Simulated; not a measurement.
# Pd2Ce2, LDA: a self-consistent calculation at fixed positions

Program: an electronic-structure code (development build), plane waves with its own PAW datasets. The cell is a known structure type with other elements put in, at an estimated volume. It was generated, and needn't be a real material.

## Input

Lengths are in Å, energies in eV and positions fractional. Keys for the starting density, mixing and convergence are left out.

```yaml
crystal:
  lattice:
    - [3.514263, 0.0, 0.0]
    - [-0.666626, 5.590529, 0.0]
    - [0.0, 0.0, 5.018636]
  atoms:
    - { symbol: Pd, position: [0.9475, 0.807, 0.25] }
    - { symbol: Pd, position: [0.0525, 0.193, 0.75] }
    - { symbol: Ce, position: [0.5274, 0.279, 0.25] }
    - { symbol: Ce, position: [0.4726, 0.721, 0.75] }
kpoints:
  mp_grid: { grid: [5, 3, 4], shift: [0.5, 0.5, 0.5] }
magnetization:
  spin_polarized: false
scf:
  occupations: { method: fermi_dirac }
  lower_state_search: "off"
hamiltonian:
  pseudopotentials: { kind: paw }
  xc: lda
basis:
  ecutwfc: 420
```

## Result

- Free energy: -26486.0961 eV per cell, -6621.5240 eV per atom (its zero depends on the PAW datasets)
- Energy extrapolated to zero smearing: -26485.8585 eV per cell
- Valence electrons: 60
- k-points at the start of the run: 16
- Spin: not polarised

Electrons near each atom are the smooth valence density's integral over a sphere (radii in Å: Pd 1.40, Ce 1.40). The spheres may overlap, only waves up to 11 Å⁻¹ are summed, and the values aren't ionic charges.

| Atom | Electrons |
|---|---|
| Pd 1 | 17.23 |
| Pd 2 | 17.23 |
| Ce 3 | 9.32 |
| Ce 4 | 9.32 |

Long-wave Fourier components of the smooth valence density, as its integral over the cell times exp(-iG·r), in electrons:

| h k l | d, Å | Re | Im |
|---|---|---|---|
| 0 1 0 | 5.590 | 7.88 | 0.00 |
| 0 1 1 | 3.735 | 13.1 | 0.00 |
| 0 1 -1 | 3.735 | -13.1 | 0.00 |
| 1 0 0 | 3.490 | 13.3 | 0.00 |
| 1 -1 0 | 3.131 | 15.4 | 0.00 |
| 1 0 1 | 2.865 | 8.73 | 0.00 |
| 1 0 -1 | 2.865 | -8.73 | 0.00 |
| 1 1 0 | 2.814 | 3.35 | 0.00 |
| 0 2 0 | 2.795 | -24.0 | 0.00 |
| 1 -1 1 | 2.657 | -23.4 | 0.00 |
| 1 -1 -1 | 2.657 | 23.4 | 0.00 |
| 0 0 2 | 2.509 | -26.0 | 0.00 |
| 1 1 1 | 2.455 | 24.9 | 0.00 |
| 1 1 -1 | 2.455 | -24.9 | 0.00 |

This state isn't known to be the ground state.
